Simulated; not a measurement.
# PdHgCl6Cs2, r2SCAN: a self-consistent calculation at fixed positions

Program: an electronic-structure code (development build), plane waves with its own PAW datasets. The cell is strained, with displaced atoms. It was generated, and needn't be a real material.

## Input

Lengths are in Å, energies in eV and positions fractional. Keys for the starting density, mixing and convergence are left out.

```yaml
crystal:
  lattice:
    - [-0.062255, 7.270429, -0.001075]
    - [7.40813, -0.062255, 0.007054]
    - [3.667777, 3.604873, -5.374395]
  atoms:
    - { symbol: Pd, position: [0.990437, 0.974332, 0.018144] }
    - { symbol: Hg, position: [0.508566, 0.474956, 0.037247] }
    - { symbol: Cl, position: [0.306187, 0.296429, 0.387129] }
    - { symbol: Cl, position: [0.710966, 0.68957, 0.618584] }
    - { symbol: Cs, position: [0.771015, 0.263413, 0.487154] }
    - { symbol: Cs, position: [0.223859, 0.758446, 0.504905] }
    - { symbol: Cl, position: [0.24933, 0.236661, 0.976147] }
    - { symbol: Cl, position: [0.226529, 0.754864, 0.03711] }
    - { symbol: Cl, position: [0.800104, 0.770168, 0.995742] }
    - { symbol: Cl, position: [0.768098, 0.248742, 0.948602] }
kpoints:
  mp_grid: { grid: [3, 3, 4], shift: [0.5, 0.5, 0.5] }
magnetization:
  spin_polarized: false
scf:
  occupations: { method: fermi_dirac, width: 0.0318 }
  lower_state_search: "off"
hamiltonian:
  pseudopotentials: { kind: paw }
  xc: r2scan
basis:
  ecutwfc: 500
```

## Result

- Free energy: -38697.3087 eV per cell, -3869.7309 eV per atom (its zero depends on the PAW datasets)
- Energy extrapolated to zero smearing: -38697.3087 eV per cell
- Valence electrons: 98
- k-points at the start of the run: 18
- Spin: not polarised

Electrons near each atom are the smooth valence density's integral over a sphere (radii in Å: Pd 1.40, Hg 1.40, Cl 1.28, Cs 1.40). The spheres may overlap, only waves up to 11 Å⁻¹ are summed, and the values aren't ionic charges.

| Atom | Electrons |
|---|---|
| Pd 1 | 17.26 |
| Hg 2 | 19.31 |
| Cl 3 | 6.96 |
| Cl 4 | 6.33 |
| Cs 5 | 6.68 |
| Cs 6 | 6.68 |
| Cl 7 | 6.22 |
| Cl 8 | 6.22 |
| Cl 9 | 6.37 |
| Cl 10 | 6.23 |

Long-wave Fourier components of the smooth valence density, as its integral over the cell times exp(-iG·r), in electrons:

| h k l | d, Å | Re | Im |
|---|---|---|---|
| 0 1 0 | 6.106 | -4.15 | -0.38 |
| 0 1 1 | 6.095 | -1.03 | 2.17 |
| 1 0 1 | 6.024 | -6.09 | 4.02 |
| 1 0 0 | 6.022 | 0.37 | 1.81 |
| 0 0 1 | 5.377 | 33.4 | -4.28 |
| 1 -1 0 | 5.233 | 30.9 | -8.97 |
| 1 1 1 | 5.145 | 31.4 | 0.97 |
| 1 -1 1 | 3.753 | 28.1 | -8.46 |
| 1 -1 -1 | 3.747 | 29.8 | -0.27 |
| 1 1 0 | 3.720 | 28.7 | 5.65 |
| 1 1 2 | 3.715 | 28.8 | -4.17 |
| 0 2 1 | 3.704 | 27.4 | 2.99 |
| 2 0 1 | 3.635 | 26.4 | -4.21 |
| 0 1 -1 | 3.229 | 5.24 | -1.34 |

This state isn't known to be the ground state.
